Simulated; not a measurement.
# Mn3Rh3As3, a composed functional: a self-consistent calculation at fixed positions

Program: an electronic-structure code (development build), plane waves with its own PAW datasets. The cell matches entry 1008986 of the Crystallography Open Database, at 1.001 times its volume per atom.

## Input

Lengths are in Å, energies in eV and positions fractional. Keys for the starting density, mixing and convergence are left out.

```yaml
crystal:
  lattice:
    - [6.484515, 0.0, 0.0]
    - [-3.242258, 5.615758, 0.0]
    - [0.0, 0.0, 3.715441]
  atoms:
    - { symbol: Mn, position: [0.58, 0.0, 0.5] }
    - { symbol: Mn, position: [0.42, 0.42, 0.5] }
    - { symbol: Mn, position: [0.0, 0.58, 0.5] }
    - { symbol: Rh, position: [0.255, 0.0, 0.0] }
    - { symbol: Rh, position: [0.745, 0.745, 0.0] }
    - { symbol: Rh, position: [0.0, 0.255, 0.0] }
    - { symbol: As, position: [0.0, 0.0, 0.5] }
    - { symbol: As, position: [0.3333, 0.6667, 0.0] }
    - { symbol: As, position: [0.6667, 0.3333, 0.0] }
kpoints:
  mp_grid: { grid: [3, 3, 5], shift: [0.0, 0.0, 0.5] }
magnetization:
  spin_polarized: false
scf:
  occupations: { method: cold, width: 0.1286 }
  lower_state_search: "off"
hamiltonian:
  pseudopotentials: { kind: paw }
  xc: { exchange: r2scan, correlation: pbe }
basis:
  ecutwfc: 500
```

## Result

- Free energy: -45544.3073 eV per cell, -5060.4786 eV per atom (its zero depends on the PAW datasets)
- Energy extrapolated to zero smearing: -45544.3047 eV per cell
- Valence electrons: 141
- k-points at the start of the run: 12
- Spin: not polarised

Electrons near each atom are the smooth valence density's integral over a sphere (radii in Å: Mn 1.40, Rh 1.40, As 1.40). The spheres may overlap, only waves up to 11 Å⁻¹ are summed, and the values aren't ionic charges.

| Atom | Electrons |
|---|---|
| Mn 1 | 14.24 |
| Mn 2 | 14.24 |
| Mn 3 | 14.24 |
| Rh 4 | 16.49 |
| Rh 5 | 16.49 |
| Rh 6 | 16.49 |
| As 7 | 14.57 |
| As 8 | 14.46 |
| As 9 | 14.46 |

Long-wave Fourier components of the smooth valence density, as its integral over the cell times exp(-iG·r), in electrons:

| h k l | d, Å | Re | Im |
|---|---|---|---|
| 1 0 0 | 5.616 | 3.79 | 0.00 |
| 0 1 0 | 5.616 | 3.79 | 0.00 |
| 1 -1 0 | 5.616 | 3.78 | 0.00 |
| 0 0 1 | 3.715 | 13.8 | 0.00 |
| 1 1 0 | 3.242 | 6.17 | -3.90 |
| 1 -2 0 | 3.242 | 6.17 | -3.90 |
| 2 -1 0 | 3.242 | 6.17 | 3.90 |
| 0 1 1 | 3.099 | -2.21 | 0.00 |
| 0 1 -1 | 3.099 | -2.21 | 0.00 |
| 1 0 1 | 3.099 | -2.21 | 0.00 |
| 1 0 -1 | 3.099 | -2.21 | 0.00 |
| 1 -1 1 | 3.099 | -2.22 | 0.00 |
| 1 -1 -1 | 3.099 | -2.22 | 0.00 |
| 2 0 0 | 2.808 | 10.5 | 0.00 |

This state isn't known to be the ground state.
